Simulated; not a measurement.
# YHg2, r2SCAN: a self-consistent calculation at fixed positions

Program: an electronic-structure code (development build), plane waves with its own PAW datasets. The cell is a slab in vacuum. It was generated, and needn't be a real material.

## Input

Lengths are in Å, energies in eV and positions fractional. Keys for the starting density, mixing and convergence are left out.

```yaml
crystal:
  lattice:
    - [4.830856, 0.0, 0.0]
    - [2.384571, -5.564609, 0.0]
    - [0.0, 0.0, 17.89237357]
  atoms:
    - { symbol: "Y", position: [0.913387, 0.208301, 0.50054617] }
    - { symbol: Hg, position: [0.187212, 0.61922, 0.52493726] }
    - { symbol: Hg, position: [0.606909, 0.797412, 0.47506274] }
kpoints:
  mp_grid: { grid: [4, 3, 1], shift: [0.0, 0.0, 0.0] }
magnetization:
  spin_polarized: false
scf:
  occupations: { method: fermi_dirac }
  lower_state_search: "off"
hamiltonian:
  pseudopotentials: { kind: paw }
  xc: r2scan
efield:
  axis: 3
  dipole_correction: true
basis:
  ecutwfc: 500
```

## Result

- Free energy: -31513.7243 eV per cell, -10504.5748 eV per atom (its zero depends on the PAW datasets)
- Energy extrapolated to zero smearing: -31513.6656 eV per cell
- Valence electrons: 51
- k-points at the start of the run: 7
- Spin: not polarised

Electrons near each atom are the smooth valence density's integral over a sphere (radii in Å: Y 1.40, Hg 1.40). The spheres may overlap, only waves up to 11 Å⁻¹ are summed, and the values aren't ionic charges.

| Atom | Electrons |
|---|---|
| Y 1 | 8.60 |
| Hg 2 | 18.62 |
| Hg 3 | 18.62 |

Long-wave Fourier components of the smooth valence density, as its integral over the cell times exp(-iG·r), in electrons:

| h k l | d, Å | Re | Im |
|---|---|---|---|
| 0 0 1 | 17.892 | -49.6 | 0.04 |
| 0 0 2 | 8.946 | 45.7 | -0.07 |
| 0 0 3 | 5.964 | -40.0 | 0.09 |
| 0 1 0 | 5.565 | -5.48 | 20.4 |
| 0 1 1 | 5.314 | 6.09 | -22.6 |
| 0 1 -1 | 5.314 | 4.55 | -17.1 |
| 0 1 2 | 4.725 | -6.31 | 23.4 |
| 0 1 -2 | 4.725 | -3.41 | 12.9 |
| 0 0 4 | 4.473 | 33.4 | -0.10 |
| 1 0 0 | 4.440 | -0.37 | -1.20 |
| 1 1 0 | 4.422 | -2.60 | 1.11 |
| 1 0 1 | 4.310 | 4.07 | 4.00 |
| 1 0 -1 | 4.310 | -3.48 | -1.75 |
| 1 1 1 | 4.293 | -1.18 | 1.86 |

This state isn't known to be the ground state.
